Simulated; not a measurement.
# CCl4, a composed functional: a self-consistent calculation at fixed positions

Program: an electronic-structure code (development build), plane waves with its own PAW datasets. The system is an isolated atom, molecule or cluster in a periodic box.

## Input

Lengths are in Å, energies in eV and positions fractional. Keys for the starting density, mixing and convergence are left out.

```yaml
crystal:
  lattice:
    - [11.225221, 0.0, 0.0]
    - [0.0, 11.159668, 0.0]
    - [0.0, 0.0, 10.821559]
  atoms:
    - { symbol: C, position: [0.487481504, 0.510033161, 0.506084491] }
    - { symbol: Cl, position: [0.448311434, 0.625177912, 0.613466934] }
    - { symbol: Cl, position: [0.372633208, 0.491483987, 0.386533066] }
    - { symbol: Cl, position: [0.627366792, 0.522907518, 0.446787969] }
    - { symbol: Cl, position: [0.484481556, 0.374822088, 0.602814924] }
kpoints:
  mp_grid: { grid: [1, 1, 1], shift: [0.0, 0.0, 0.0] }
magnetization:
  spin_polarized: false
scf:
  occupations: { method: cold, width: 0.0758 }
  lower_state_search: "off"
hamiltonian:
  pseudopotentials: { kind: paw }
  xc: { exchange: { pbe: 0.14, b88: 0.86 }, correlation: lda }
basis:
  ecutwfc: 420
```

## Result

- Free energy: -4661.1020 eV per cell, -932.2204 eV per atom (its zero depends on the PAW datasets)
- Energy extrapolated to zero smearing: -4661.1020 eV per cell
- Valence electrons: 32
- k-points at the start of the run: 1
- Spin: not polarised

Electrons near each atom are the smooth valence density's integral over a sphere (radii in Å: C 1.06, Cl 1.28). The spheres may overlap, only waves up to 11 Å⁻¹ are summed, and the values aren't ionic charges.

| Atom | Electrons |
|---|---|
| C 1 | 4.11 |
| Cl 2 | 6.32 |
| Cl 3 | 6.26 |
| Cl 4 | 6.41 |
| Cl 5 | 6.29 |

Long-wave Fourier components of the smooth valence density, as its integral over the cell times exp(-iG·r), in electrons:

| h k l | d, Å | Re | Im |
|---|---|---|---|
| 1 0 0 | 11.225 | -26.0 | -3.10 |
| 0 1 0 | 11.160 | -26.3 | 0.80 |
| 0 0 1 | 10.822 | -25.3 | 1.98 |
| 1 1 0 | 7.914 | 21.1 | 1.83 |
| 1 -1 0 | 7.914 | 20.9 | 2.60 |
| 1 0 1 | 7.791 | 20.7 | -1.97 |
| 1 0 -1 | 7.791 | 20.3 | 4.95 |
| 0 1 1 | 7.769 | 20.9 | -0.25 |
| 0 1 -1 | 7.769 | 21.2 | -0.97 |
| 1 1 1 | 6.388 | -16.4 | 1.54 |
| 1 1 -1 | 6.388 | -17.0 | -2.80 |
| 1 -1 1 | 6.388 | -16.5 | -0.90 |
| 1 -1 -1 | 6.388 | -17.0 | -1.41 |
| 2 0 0 | 5.613 | 13.0 | 5.03 |

This state isn't known to be the ground state.
